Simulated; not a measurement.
# H2SLuSi2Ru2, r2SCAN: a self-consistent calculation at fixed positions

Program: an electronic-structure code (development build), plane waves with its own PAW datasets. The cell is a stack of two films. It was generated, and needn't be a real material.

## Input

Lengths are in Å, energies in eV and positions fractional. Keys for the starting density, mixing and convergence are left out.

```yaml
crystal:
  lattice:
    - [4.210625, -0.020514, 0.002783]
    - [-0.020514, 4.073319, 0.04942]
    - [0.00557, 0.098913, 8.041578]
  atoms:
    - { symbol: H, position: [0.307553, 0.094914, 0.092682] }
    - { symbol: H, position: [0.790321, 0.639716, 0.061528] }
    - { symbol: S, position: [0.809528, 0.103302, 0.279079] }
    - { symbol: Lu, position: [0.238725, 0.598276, 0.7554] }
    - { symbol: Si, position: [0.743949, 0.105554, 0.906282] }
    - { symbol: Si, position: [0.772002, 0.117575, 0.61259] }
    - { symbol: Ru, position: [0.727432, 0.654471, 0.469963], spin: 2.0 }
    - { symbol: Ru, position: [0.218727, 0.12555, 0.452251], spin: 2.0 }
kpoints:
  mp_grid: { grid: [4, 5, 3], shift: [0.0, 0.0, 0.5] }
magnetization:
  spin_polarized: true
scf:
  occupations: { method: gaussian, width: 0.0394 }
hamiltonian:
  pseudopotentials: { kind: paw }
  xc: r2scan
basis:
  ecutwfc: 500
```

## Result

- Free energy: -28738.0997 eV per cell, -3592.2625 eV per atom (its zero depends on the PAW datasets)
- Energy extrapolated to zero smearing: -28738.0982 eV per cell
- Valence electrons: 73
- k-points at the start of the run: 31
- Spin: collinear
- Total spin moment of the cell: about 0.4 μB

Electrons near each atom are the smooth valence density's integral over a sphere (radii in Å: H 0.66, S 1.32, Lu 1.40, Si 1.40, Ru 1.40). The spheres may overlap, only waves up to 11 Å⁻¹ are summed, and the values aren't ionic charges. The spin moments are the program's own, from other spheres that don't overlap.

| Atom | Electrons | Spin moment, μB |
|---|---|---|
| H 1 | 0.47 | 0.01 |
| H 2 | 0.48 | 0.00 |
| S 3 | 5.42 | 0.00 |
| Lu 4 | 22.72 | 0.01 |
| Si 5 | 3.05 | 0.03 |
| Si 6 | 4.10 | 0.00 |
| Ru 7 | 15.30 | 0.12 |
| Ru 8 | 15.28 | 0.12 |

Long-wave Fourier components of the smooth valence density, as its integral over the cell times exp(-iG·r), in electrons:

| h k l | d, Å | Re | Im |
|---|---|---|---|
| 0 0 1 | 8.040 | -27.1 | 14.1 |
| 1 0 0 | 4.210 | 3.69 | -12.2 |
| 0 1 0 | 4.072 | -8.30 | 8.24 |
| 0 0 2 | 4.020 | -0.27 | 12.0 |
| 1 0 1 | 3.732 | 17.7 | -1.45 |
| 1 0 -1 | 3.728 | -19.8 | -1.35 |
| 0 1 1 | 3.669 | -14.4 | -18.5 |
| 0 1 -1 | 3.598 | 10.1 | 17.0 |
| 1 -1 0 | 2.942 | 4.38 | 6.53 |
| 1 1 0 | 2.913 | -1.14 | 2.21 |
| 1 0 2 | 2.910 | 0.39 | 17.3 |
| 1 0 -2 | 2.905 | -3.65 | 15.4 |
| 0 1 2 | 2.896 | 13.5 | -5.29 |
| 0 1 -2 | 2.826 | 11.8 | -7.98 |

This state isn't known to be the ground state.
